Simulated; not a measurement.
# Re8B8, a composed functional: a self-consistent calculation at fixed positions

Program: an electronic-structure code (development build), plane waves with its own PAW datasets. The cell is strained, with displaced atoms. It was generated, and needn't be a real material.

## Input

Lengths are in Å, energies in eV and positions fractional. Keys for the starting density, mixing and convergence are left out.

```yaml
crystal:
  lattice:
    - [-0.017737, 0.079339, 3.964228]
    - [5.259162, -5.222555, 1.859805]
    - [5.166169, 5.111824, -1.904498]
  atoms:
    - { symbol: Re, position: [0.98785, 0.623541, 0.364852] }
    - { symbol: Re, position: [0.612442, 0.130174, 0.613572] }
    - { symbol: Re, position: [0.761847, 0.878556, 0.117672] }
    - { symbol: Re, position: [0.629594, 0.370433, 0.877294] }
    - { symbol: Re, position: [0.989882, 0.381061, 0.630424] }
    - { symbol: Re, position: [0.374139, 0.623876, 0.128904] }
    - { symbol: Re, position: [0.268691, 0.113604, 0.885073] }
    - { symbol: Re, position: [0.364832, 0.874968, 0.373137] }
    - { symbol: B, position: [0.589539, 0.56408, 0.429179] }
    - { symbol: B, position: [0.133678, 0.074725, 0.566586] }
    - { symbol: B, position: [0.22597, 0.934662, 0.075227] }
    - { symbol: B, position: [0.150429, 0.433512, 0.93346] }
    - { symbol: B, position: [0.412653, 0.42664, 0.567905] }
    - { symbol: B, position: [0.865656, 0.570916, 0.065804] }
    - { symbol: B, position: [0.777847, 0.066979, 0.934929] }
    - { symbol: B, position: [0.865444, 0.93356, 0.436404] }
kpoints:
  mp_grid: { grid: [5, 3, 3], shift: [0.0, 0.5, 0.5] }
magnetization:
  spin_polarized: false
scf:
  occupations: { method: fermi_dirac }
  lower_state_search: "off"
hamiltonian:
  pseudopotentials: { kind: paw }
  xc: { exchange: { b88: 0.1, slater: 0.9 }, correlation: vwn5 }
basis:
  ecutwfc: 420
```

## Result

- Free energy: -86378.2490 eV per cell, -5398.6406 eV per atom (its zero depends on the PAW datasets)
- Energy extrapolated to zero smearing: -86378.1184 eV per cell
- Valence electrons: 144
- k-points at the start of the run: 23
- Spin: not polarised

Electrons near each atom are the smooth valence density's integral over a sphere (radii in Å: Re 1.40, B 1.15). The spheres may overlap, only waves up to 11 Å⁻¹ are summed, and the values aren't ionic charges.

| Atom | Electrons |
|---|---|
| Re 1 | 14.38 |
| Re 2 | 14.30 |
| Re 3 | 14.41 |
| Re 4 | 14.29 |
| Re 5 | 14.33 |
| Re 6 | 14.37 |
| Re 7 | 14.33 |
| Re 8 | 14.30 |
| B 9 | 3.52 |
| B 10 | 3.49 |
| B 11 | 3.57 |
| B 12 | 3.48 |
| B 13 | 3.47 |
| B 14 | 3.49 |
| B 15 | 3.61 |
| B 16 | 3.42 |

Long-wave Fourier components of the smooth valence density, as its integral over the cell times exp(-iG·r), in electrons:

| h k l | d, Å | Re | Im |
|---|---|---|---|
| 0 1 0 | 7.443 | 0.34 | -0.08 |
| 0 0 1 | 7.288 | 1.29 | -1.76 |
| 0 1 1 | 5.212 | 51.4 | 0.54 |
| 0 1 -1 | 5.203 | -49.5 | 0.90 |
| 1 0 0 | 3.752 | -6.46 | 0.48 |
| 0 2 0 | 3.721 | 11.1 | -0.01 |
| 1 0 -1 | 3.713 | -5.05 | 0.98 |
| 1 1 0 | 3.693 | -6.37 | 0.52 |
| 1 1 -1 | 3.655 | 5.18 | 2.01 |
| 0 0 2 | 3.644 | 10.4 | -0.15 |
| 0 2 1 | 3.317 | -0.86 | 0.34 |
| 0 2 -1 | 3.312 | 2.88 | 0.42 |
| 0 1 2 | 3.275 | 3.28 | -1.56 |
| 0 1 -2 | 3.271 | 3.99 | -3.07 |

This state isn't known to be the ground state.
